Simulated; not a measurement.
# Te6Ga6, PBE: a self-consistent calculation at fixed positions

Program: an electronic-structure code (development build), plane waves with its own PAW datasets. The cell is strained, with displaced atoms. It was generated, and needn't be a real material.

## Input

Lengths are in Å, energies in eV and positions fractional. Keys for the starting density, mixing and convergence are left out.

```yaml
crystal:
  lattice:
    - [-0.005575, 4.190212, -0.017634]
    - [8.811767, -2.107005, -0.456093]
    - [-2.098955, 0.047368, -10.430358]
  atoms:
    - { symbol: Te, position: [0.429903, 0.93581, 0.166918] }
    - { symbol: Te, position: [0.472758, 0.073978, 0.815664] }
    - { symbol: Te, position: [0.190344, 0.317041, 0.532415] }
    - { symbol: Te, position: [0.812446, 0.667707, 0.42635] }
    - { symbol: Ga, position: [0.804554, 0.533309, 0.190788] }
    - { symbol: Ga, position: [0.263076, 0.485976, 0.79695] }
    - { symbol: Ga, position: [0.50004, 0.892953, 0.438061] }
    - { symbol: Ga, position: [0.530869, 0.138618, 0.58989] }
    - { symbol: Te, position: [0.183169, 0.337672, 0.201284] }
    - { symbol: Te, position: [0.79411, 0.679001, 0.827827] }
    - { symbol: Ga, position: [0.834535, 0.758454, 0.072751] }
    - { symbol: Ga, position: [0.182109, 0.271014, 0.919037] }
kpoints:
  mp_grid: { grid: [5, 2, 2], shift: [0.5, 0.0, 0.0] }
magnetization:
  spin_polarized: false
scf:
  occupations: { method: fermi_dirac }
  lower_state_search: "off"
hamiltonian:
  pseudopotentials: { kind: paw }
  xc: pbe
basis:
  ecutwfc: 420
```

## Result

- Free energy: -64580.3679 eV per cell, -5381.6973 eV per atom (its zero depends on the PAW datasets)
- Energy extrapolated to zero smearing: -64580.3535 eV per cell
- Valence electrons: 174
- k-points at the start of the run: 12
- Spin: not polarised

Electrons near each atom are the smooth valence density's integral over a sphere (radii in Å: Te 1.40, Ga 1.40). The spheres may overlap, only waves up to 11 Å⁻¹ are summed, and the values aren't ionic charges.

| Atom | Electrons |
|---|---|
| Te 1 | 14.07 |
| Te 2 | 14.16 |
| Te 3 | 14.08 |
| Te 4 | 14.12 |
| Ga 5 | 12.00 |
| Ga 6 | 11.95 |
| Ga 7 | 11.79 |
| Ga 8 | 12.02 |
| Te 9 | 14.05 |
| Te 10 | 14.18 |
| Ga 11 | 11.98 |
| Ga 12 | 11.89 |

Long-wave Fourier components of the smooth valence density, as the integral over the cell of the density times exp(-iG·r), in electrons:

| h k l | d, Å | Re | Im |
|---|---|---|---|
| 0 0 1 | 10.526 | 5.08 | -1.25 |
| 0 1 0 | 8.728 | -8.36 | -0.87 |
| 0 1 -1 | 7.257 | -23.1 | 3.02 |
| 0 1 1 | 6.285 | 12.6 | 8.79 |
| 0 0 2 | 5.263 | -5.68 | 3.87 |
| 0 1 -2 | 4.828 | 25.0 | 7.48 |
| 0 2 0 | 4.364 | -11.8 | 0.25 |
| 0 2 -1 | 4.256 | -28.2 | 3.64 |
| 0 1 2 | 4.243 | -0.17 | -4.78 |
| 1 -1 0 | 4.075 | 11.8 | -5.77 |
| 1 0 0 | 4.073 | -13.7 | -5.46 |
| 1 -1 1 | 3.856 | 10.1 | -0.93 |
| 0 2 1 | 3.839 | 31.6 | -0.67 |
| 1 0 -1 | 3.832 | 1.56 | 8.19 |

This state isn't known to be the ground state.
